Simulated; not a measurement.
# C4ON2H8, r2SCAN: a self-consistent calculation at fixed positions

Program: an electronic-structure code (development build), plane waves with its own PAW datasets. The system is an isolated atom, molecule or cluster in a periodic box.

## Input

Lengths are in Å, energies in eV and positions fractional. Keys for the starting density, mixing and convergence are left out.

```yaml
crystal:
  lattice:
    - [13.546704, 0.0, 0.0]
    - [0.0, 16.896219, 0.0]
    - [0.0, 0.0, 13.772801]
  atoms:
    - { symbol: C, position: [0.535646498, 0.59160351, 0.44312253] }
    - { symbol: C, position: [0.532629299, 0.545344904, 0.516046386] }
    - { symbol: O, position: [0.578770119, 0.670014499, 0.451380695] }
    - { symbol: "N", position: [0.496217147, 0.462190083, 0.49906916] }
    - { symbol: C, position: [0.556871076, 0.412380282, 0.563914761] }
    - { symbol: C, position: [0.582234242, 0.337067169, 0.531660198] }
    - { symbol: "N", position: [0.400164936, 0.464140375, 0.543985363] }
    - { symbol: H, position: [0.510261486, 0.574578712, 0.369681536] }
    - { symbol: H, position: [0.561500401, 0.561305905, 0.584999369] }
    - { symbol: H, position: [0.536726757, 0.698657405, 0.499323928] }
    - { symbol: H, position: [0.583619411, 0.431025286, 0.630318464] }
    - { symbol: H, position: [0.551599488, 0.323115798, 0.461937034] }
    - { symbol: H, position: [0.624148404, 0.301342595, 0.573363267] }
    - { symbol: H, position: [0.375851596, 0.406964653, 0.538566854] }
    - { symbol: H, position: [0.405595913, 0.475911429, 0.614302266] }
kpoints:
  mp_grid: { grid: [1, 1, 1], shift: [0.0, 0.0, 0.0] }
magnetization:
  spin_polarized: false
scf:
  occupations: { method: fermi_dirac }
  lower_state_search: "off"
hamiltonian:
  pseudopotentials: { kind: paw }
  xc: r2scan
basis:
  ecutwfc: 500
```

## Result

- Free energy: -2468.7277 eV per cell, -164.5818 eV per atom (its zero depends on the PAW datasets)
- Energy extrapolated to zero smearing: -2468.7277 eV per cell
- Valence electrons: 40
- k-points at the start of the run: 1
- Spin: not polarised

Electrons near each atom are the smooth valence density's integral over a sphere (radii in Å: C 1.06, O 0.95, N 1.02, H 0.66). The spheres may overlap, only waves up to 11 Å⁻¹ are summed, and the values aren't ionic charges.

| Atom | Electrons |
|---|---|
| C 1 | 4.77 |
| C 2 | 4.81 |
| O 3 | 5.91 |
| N 4 | 5.43 |
| C 5 | 4.62 |
| C 6 | 4.58 |
| N 7 | 5.52 |
| H 8 | 0.85 |
| H 9 | 0.91 |
| H 10 | 0.98 |
| H 11 | 0.95 |
| H 12 | 0.89 |
| H 13 | 0.98 |
| H 14 | 0.96 |
| H 15 | 1.03 |

Long-wave Fourier components of the smooth valence density, as its integral over the cell times exp(-iG·r), in electrons:

| h k l | d, Å | Re | Im |
|---|---|---|---|
| 0 1 0 | 16.896 | -30.5 | -0.36 |
| 0 0 1 | 13.773 | -36.9 | 2.21 |
| 1 0 0 | 13.547 | -35.4 | 5.71 |
| 0 1 1 | 10.675 | 32.8 | -2.17 |
| 0 1 -1 | 10.675 | 23.3 | 2.83 |
| 1 1 0 | 10.569 | 25.9 | -2.35 |
| 1 -1 0 | 10.569 | 28.4 | -2.03 |
| 1 0 1 | 9.658 | 33.4 | -6.79 |
| 1 0 -1 | 9.658 | 31.9 | -3.62 |
| 0 2 0 | 8.448 | 11.1 | 1.77 |
| 1 1 1 | 8.385 | -28.6 | 5.46 |
| 1 1 -1 | 8.385 | -19.0 | -1.32 |
| 1 -1 1 | 8.385 | -22.7 | 2.24 |
| 1 -1 -1 | 8.385 | -29.6 | 1.35 |

This state isn't known to be the ground state.
